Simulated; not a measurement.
# Si2V6, PBE: a self-consistent calculation at fixed positions

Program: an electronic-structure code (development build), plane waves with its own PAW datasets. The cell is a known structure type with other elements put in, then strained and with its atoms displaced. It was generated, and needn't be a real material.

## Input

Lengths are in Å, energies in eV and positions fractional. Keys for the starting density, mixing and convergence are left out.

```yaml
crystal:
  lattice:
    - [4.832411, 0.070185, -0.072958]
    - [0.070185, 4.821633, 0.125169]
    - [-0.072958, 0.125169, 4.778808]
  atoms:
    - { symbol: Si, position: [0.005739, 0.986003, 0.016573] }
    - { symbol: Si, position: [0.479338, 0.500887, 0.511687] }
    - { symbol: V, position: [0.265868, 0.015774, 0.501867] }
    - { symbol: V, position: [0.511558, 0.740271, 0.001657] }
    - { symbol: V, position: [0.75234, 0.005064, 0.501828] }
    - { symbol: V, position: [0.497923, 0.24361, 0.023049] }
    - { symbol: V, position: [0.991968, 0.491675, 0.735248] }
    - { symbol: V, position: [0.974085, 0.499582, 0.248065] }
kpoints:
  mp_grid: { grid: [4, 4, 4], shift: [0.5, 0.5, 0.5] }
magnetization:
  spin_polarized: false
scf:
  occupations: { method: fermi_dirac, width: 0.0269 }
  lower_state_search: "off"
hamiltonian:
  pseudopotentials: { kind: paw }
  xc: pbe
basis:
  ecutwfc: 420
```

## Result

- Free energy: -18749.2522 eV per cell, -2343.6565 eV per atom (its zero depends on the PAW datasets)
- Energy extrapolated to zero smearing: -18749.2373 eV per cell
- Valence electrons: 86
- k-points at the start of the run: 32
- Spin: not polarised

Electrons near each atom are the smooth valence density's integral over a sphere (radii in Å: Si 1.40, V 1.40). The spheres may overlap, only waves up to 11 Å⁻¹ are summed, and the values aren't ionic charges.

| Atom | Electrons |
|---|---|
| Si 1 | 3.61 |
| Si 2 | 3.65 |
| V 3 | 12.44 |
| V 4 | 12.42 |
| V 5 | 12.42 |
| V 6 | 12.42 |
| V 7 | 12.42 |
| V 8 | 12.47 |

Long-wave Fourier components of the smooth valence density, as its integral over the cell times exp(-iG·r), in electrons:

| h k l | d, Å | Re | Im |
|---|---|---|---|
| 1 0 0 | 4.829 | -1.03 | 2.59 |
| 0 1 0 | 4.815 | -0.28 | -1.79 |
| 0 0 1 | 4.772 | -1.00 | -1.55 |
| 0 1 1 | 3.483 | -15.5 | 1.42 |
| 1 1 0 | 3.462 | -17.2 | -2.04 |
| 1 0 -1 | 3.449 | -16.2 | -0.56 |
| 1 -1 0 | 3.359 | -14.3 | -1.51 |
| 1 0 1 | 3.342 | -14.0 | 1.81 |
| 0 1 -1 | 3.303 | -13.8 | 1.50 |
| 1 -1 -1 | 2.826 | 4.08 | -0.19 |
| 1 1 1 | 2.823 | 1.94 | -0.27 |
| 1 1 -1 | 2.782 | 0.79 | -0.23 |
| 1 -1 1 | 2.674 | -0.70 | -0.29 |
| 2 0 0 | 2.414 | 14.5 | 3.76 |

This state isn't known to be the ground state.
